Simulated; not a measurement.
# CdNSc3, a composed functional: a self-consistent calculation at fixed positions

Program: an electronic-structure code (development build), plane waves with its own PAW datasets. The cell is a known structure type with other elements put in, at an estimated volume, with no exact symmetry. It was generated, and needn't be a real material.

## Input

Lengths are in Å, energies in eV and positions fractional. Keys for the starting density, mixing and convergence are left out.

```yaml
crystal:
  lattice:
    - [4.366487, -0.00185162, -0.01049018]
    - [-0.00185162, 4.52343615, 0.06338711]
    - [-0.01049018, 0.06338711, 4.55103293]
  atoms:
    - { symbol: Cd, position: [0.996284, 0.986246, 0.001983] }
    - { symbol: "N", position: [0.480656, 0.476201, 0.517426] }
    - { symbol: Sc, position: [0.497479, 0.478669, 0.005722] }
    - { symbol: Sc, position: [0.995545, 0.493977, 0.500425] }
    - { symbol: Sc, position: [0.52754, 0.982475, 0.535176] }
kpoints:
  mp_grid: { grid: [4, 4, 4], shift: [0.5, 0.0, 0.5] }
magnetization:
  spin_polarized: false
scf:
  occupations: { method: fermi_dirac }
  lower_state_search: "off"
hamiltonian:
  pseudopotentials: { kind: paw }
  xc: { exchange: { rpw86: 0.31, rpbe: 0.69 }, correlation: pbesol }
basis:
  ecutwfc: 420
```

## Result

- Free energy: -15121.5623 eV per cell, -3024.3125 eV per atom (its zero depends on the PAW datasets)
- Energy extrapolated to zero smearing: -15121.5151 eV per cell
- Valence electrons: 58
- k-points at the start of the run: 32
- Spin: not polarised

Electrons near each atom are the smooth valence density's integral over a sphere (radii in Å: Cd 1.40, N 1.02, Sc 1.40). The spheres may overlap, only waves up to 11 Å⁻¹ are summed, and the values aren't ionic charges.

| Atom | Electrons |
|---|---|
| Cd 1 | 18.93 |
| N 2 | 4.93 |
| Sc 3 | 9.62 |
| Sc 4 | 9.73 |
| Sc 5 | 9.64 |

Long-wave Fourier components of the smooth valence density, as its integral over the cell times exp(-iG·r), in electrons:

| h k l | d, Å | Re | Im |
|---|---|---|---|
| 0 0 1 | 4.550 | 4.27 | 1.83 |
| 0 1 0 | 4.522 | 4.08 | 0.28 |
| 1 0 0 | 4.367 | 4.20 | 1.38 |
| 0 1 1 | 3.253 | 11.2 | 1.51 |
| 0 1 -1 | 3.163 | 11.2 | -0.66 |
| 1 0 -1 | 3.158 | 10.9 | 1.12 |
| 1 0 1 | 3.143 | 10.4 | -2.32 |
| 1 -1 0 | 3.142 | 11.1 | 0.15 |
| 1 1 0 | 3.140 | 10.7 | 3.45 |
| 1 -1 -1 | 2.614 | 25.6 | -1.71 |
| 1 1 1 | 2.604 | 25.3 | 0.10 |
| 1 1 -1 | 2.565 | 25.2 | 2.55 |
| 1 -1 1 | 2.558 | 24.4 | -4.01 |
| 0 0 2 | 2.275 | 27.1 | -3.27 |

This state isn't known to be the ground state.
